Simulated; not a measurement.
# Cs3Cl9Mn3, LDA +U: a self-consistent calculation at fixed positions

Program: an electronic-structure code (development build), plane waves with its own PAW datasets. The cell is a slab in vacuum. It was generated, and needn't be a real material.

## Input

Lengths are in Å, energies in eV and positions fractional. Keys for the starting density, mixing and convergence are left out.

```yaml
crystal:
  lattice:
    - [10.020961, 0.0, 0.0]
    - [-2.565006, -6.569373, 0.0]
    - [0.0, 0.0, 15.407851]
  atoms:
    - { symbol: Cs, position: [0.594304, 0.356129, 0.139769] }
    - { symbol: Cs, position: [0.209768, 0.176669, 0.348836] }
    - { symbol: Cl, position: [0.543648, 0.584577, 0.316038] }
    - { symbol: Cl, position: [0.534316, 0.063738, 0.325174] }
    - { symbol: Cl, position: [0.618144, 0.903423, 0.117813] }
    - { symbol: Cl, position: [0.256104, 0.908671, 0.163446] }
    - { symbol: Cl, position: [0.205699, 0.699892, 0.342002] }
    - { symbol: Cl, position: [0.270646, 0.451138, 0.1556] }
    - { symbol: Cs, position: [0.983196, 0.047029, 0.036016] }
    - { symbol: Mn, position: [0.073279, 0.59559, 0.189818], spin: 4.5 }
    - { symbol: Mn, position: [0.755036, 0.9478, 0.288601], spin: -4.5 }
    - { symbol: Mn, position: [0.405478, 0.766631, 0.22751], spin: -4.5 }
    - { symbol: Cl, position: [0.902314, 0.774781, 0.234702] }
    - { symbol: Cl, position: [0.956611, 0.550458, 0.039602] }
    - { symbol: Cl, position: [0.919961, 0.242737, 0.246875] }
kpoints:
  mp_grid: { grid: [2, 3, 1], shift: [0.0, 0.5, 0.0] }
magnetization:
  spin_polarized: true
scf:
  occupations: { method: methfessel_paxton, width: 0.0617 }
hamiltonian:
  pseudopotentials: { kind: paw }
  xc: lda
  hubbard:
    projectors: all-electron-ortho-atomic
    sites: [{ species: Mn, l: d, u_eff: 2.91 }]
basis:
  ecutwfc: 420
```

## Result

- Free energy: -37451.1636 eV per cell, -2496.7442 eV per atom (its zero depends on the PAW datasets)
- Energy extrapolated to zero smearing: -37451.1636 eV per cell
- Valence electrons: 135
- k-points at the start of the run: 4
- Spin: collinear
- Total spin moment of the cell: about -5.0 μB

Electrons near each atom are the smooth valence density's integral over a sphere (radii in Å: Cs 1.40, Cl 1.28, Mn 1.40). The spheres may overlap, only waves up to 11 Å⁻¹ are summed, and the values aren't ionic charges. The spin moments are the program's own, from other spheres that don't overlap.

| Atom | Electrons | Spin moment, μB |
|---|---|---|
| Cs 1 | 6.67 | 0.00 |
| Cs 2 | 6.67 | 0.00 |
| Cl 3 | 6.18 | -0.04 |
| Cl 4 | 6.18 | -0.05 |
| Cl 5 | 6.17 | -0.05 |
| Cl 6 | 6.31 | 0.00 |
| Cl 7 | 6.20 | -0.01 |
| Cl 8 | 6.23 | -0.01 |
| Cs 9 | 6.66 | 0.00 |
| Mn 10 | 13.93 | 4.25 |
| Mn 11 | 13.91 | -4.16 |
| Mn 12 | 14.07 | -4.22 |
| Cl 13 | 6.23 | -0.01 |
| Cl 14 | 6.17 | 0.03 |
| Cl 15 | 6.28 | -0.02 |

Long-wave Fourier components of the smooth valence density, as its integral over the cell times exp(-iG·r), in electrons:

| h k l | d, Å | Re | Im |
|---|---|---|---|
| 0 0 1 | 15.408 | 23.0 | -108 |
| 1 0 0 | 9.335 | 5.03 | -5.50 |
| 1 0 1 | 7.984 | 6.60 | 3.94 |
| 1 0 -1 | 7.984 | 17.6 | -1.15 |
| 0 0 2 | 7.704 | -55.2 | -17.2 |
| 1 -1 0 | 6.625 | -16.3 | 20.3 |
| 0 1 0 | 6.569 | 6.27 | 25.6 |
| 1 -1 1 | 6.086 | 13.0 | 13.6 |
| 1 -1 -1 | 6.086 | -26.9 | -17.7 |
| 0 1 1 | 6.043 | 17.7 | -1.23 |
| 0 1 -1 | 6.043 | -31.3 | 9.40 |
| 1 0 2 | 5.942 | 5.08 | -4.25 |
| 1 0 -2 | 5.942 | 14.0 | 9.67 |
| 0 0 3 | 5.136 | 1.03 | 21.0 |

This state isn't known to be the ground state.
